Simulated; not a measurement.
# La2GeMgO6, a composed functional: a self-consistent calculation at fixed positions

Program: an electronic-structure code (development build), plane waves with its own PAW datasets. The cell is a slab in vacuum. It was generated, and needn't be a real material.

## Input

Lengths are in Å, energies in eV and positions fractional. Keys for the starting density, mixing and convergence are left out.

```yaml
crystal:
  lattice:
    - [5.539372, 0.0, 0.0]
    - [2.852684, 4.872934, 0.0]
    - [0.0, 0.0, 13.762637]
  atoms:
    - { symbol: La, position: [0.78416, 0.84035, 0.05282] }
    - { symbol: Ge, position: [0.835068, 0.779482, 0.310487] }
    - { symbol: Mg, position: [0.163893, 0.102849, 0.140557] }
    - { symbol: O, position: [0.006597, 0.909725, 0.218812] }
    - { symbol: O, position: [0.300759, 0.811647, 0.030552] }
    - { symbol: O, position: [0.752844, 0.331331, 0.068773] }
    - { symbol: O, position: [0.976252, 0.460632, 0.248939] }
    - { symbol: O, position: [0.528518, 0.912408, 0.205574] }
    - { symbol: O, position: [0.241069, 0.378415, 0.048238] }
    - { symbol: La, position: [0.468208, 0.475511, 0.226034] }
kpoints:
  mp_grid: { grid: [4, 4, 1], shift: [0.5, 0.0, 0.0] }
magnetization:
  spin_polarized: false
scf:
  occupations: { method: fermi_dirac }
  lower_state_search: "off"
hamiltonian:
  pseudopotentials: { kind: paw }
  xc: { exchange: { rpw86: 0.7, pbe: 0.3 }, correlation: pbe }
basis:
  ecutwfc: 420
```

## Result

- Free energy: -22261.0270 eV per cell, -2226.1027 eV per atom (its zero depends on the PAW datasets)
- Energy extrapolated to zero smearing: -22260.9304 eV per cell
- Valence electrons: 82
- k-points at the start of the run: 8
- Spin: not polarised

Electrons near each atom are the smooth valence density's integral over a sphere (radii in Å: La 1.40, Ge 1.40, Mg 1.40, O 0.95). The spheres may overlap, only waves up to 11 Å⁻¹ are summed, and the values aren't ionic charges.

| Atom | Electrons |
|---|---|
| La 1 | 8.03 |
| Ge 2 | 13.54 |
| Mg 3 | 9.63 |
| O 4 | 5.70 |
| O 5 | 5.41 |
| O 6 | 5.45 |
| O 7 | 5.69 |
| O 8 | 5.69 |
| O 9 | 5.41 |
| La 10 | 8.05 |

Long-wave Fourier components of the smooth valence density, as its integral over the cell times exp(-iG·r), in electrons:

| h k l | d, Å | Re | Im |
|---|---|---|---|
| 0 0 1 | 13.763 | 32.3 | -56.7 |
| 0 0 2 | 6.881 | -14.5 | -23.3 |
| 0 1 0 | 4.873 | 5.24 | 12.2 |
| 1 1 0 | 4.851 | -8.68 | 2.60 |
| 1 0 0 | 4.780 | 9.29 | 4.49 |
| 0 1 1 | 4.593 | 13.2 | -7.64 |
| 0 1 -1 | 4.593 | -6.07 | -0.20 |
| 0 0 3 | 4.588 | 6.02 | 2.43 |
| 1 1 1 | 4.575 | 5.83 | 2.17 |
| 1 1 -1 | 4.575 | 0.93 | -13.7 |
| 1 0 1 | 4.516 | 4.86 | -15.8 |
| 1 0 -1 | 4.516 | -6.72 | 0.76 |
| 0 1 2 | 3.977 | -10.9 | -12.8 |
| 0 1 -2 | 3.977 | 9.94 | -1.60 |

This state isn't known to be the ground state.
